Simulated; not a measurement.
# TaCuP2, PBE: a self-consistent calculation at fixed positions

Program: an electronic-structure code (development build), plane waves with its own PAW datasets. The cell is a known structure type with other elements put in, at an estimated volume. It was generated, and needn't be a real material.

## Input

Lengths are in Å, energies in eV and positions fractional. Keys for the starting density, mixing and convergence are left out.

```yaml
crystal:
  lattice:
    - [3.59996, 0.0, 0.0]
    - [-1.79998, 3.117662, 0.0]
    - [0.0, -2.078437, 6.672634]
  atoms:
    - { symbol: Ta, position: [0.5, 0.0, 0.5] }
    - { symbol: Cu, position: [0.0, 0.0, 0.0] }
    - { symbol: P, position: [0.119, 0.238, 0.357] }
    - { symbol: P, position: [0.881, 0.762, 0.643] }
kpoints:
  mp_grid: { grid: [6, 6, 3], shift: [0.0, 0.0, 0.5] }
magnetization:
  spin_polarized: false
scf:
  occupations: { method: fermi_dirac }
  lower_state_search: "off"
hamiltonian:
  pseudopotentials: { kind: paw }
  xc: pbe
basis:
  ecutwfc: 420
```

## Result

- Free energy: -18065.7008 eV per cell, -4516.4252 eV per atom (its zero depends on the PAW datasets)
- Energy extrapolated to zero smearing: -18065.6763 eV per cell
- Valence electrons: 42
- k-points at the start of the run: 34
- Spin: not polarised

Electrons near each atom are the smooth valence density's integral over a sphere (radii in Å: Ta 1.40, Cu 1.40, P 1.39). The spheres may overlap, only waves up to 11 Å⁻¹ are summed, and the values aren't ionic charges.

| Atom | Electrons |
|---|---|
| Ta 1 | 12.12 |
| Cu 2 | 18.24 |
| P 3 | 5.33 |
| P 4 | 5.33 |

Long-wave Fourier components of the smooth valence density, as its integral over the cell times exp(-iG·r), in electrons:

| h k l | d, Å | Re | Im |
|---|---|---|---|
| 0 0 1 | 6.673 | 1.67 | 0.00 |
| 0 0 2 | 3.336 | 21.6 | 0.00 |
| 0 1 -1 | 3.080 | 10.7 | 0.00 |
| 1 0 0 | 3.080 | 10.7 | 0.00 |
| 1 -1 0 | 3.080 | 10.7 | 0.00 |
| 0 1 0 | 2.977 | 21.3 | 0.00 |
| 1 0 -1 | 2.977 | 21.3 | 0.00 |
| 1 -1 1 | 2.977 | 21.3 | 0.00 |
| 0 1 -2 | 2.646 | 16.7 | 0.00 |
| 1 0 1 | 2.646 | 16.7 | 0.00 |
| 1 -1 -1 | 2.646 | 16.7 | 0.00 |
| 0 1 1 | 2.460 | 6.37 | 0.00 |
| 1 0 -2 | 2.460 | 6.37 | 0.00 |
| 1 -1 2 | 2.460 | 6.37 | 0.00 |

This state isn't known to be the ground state.
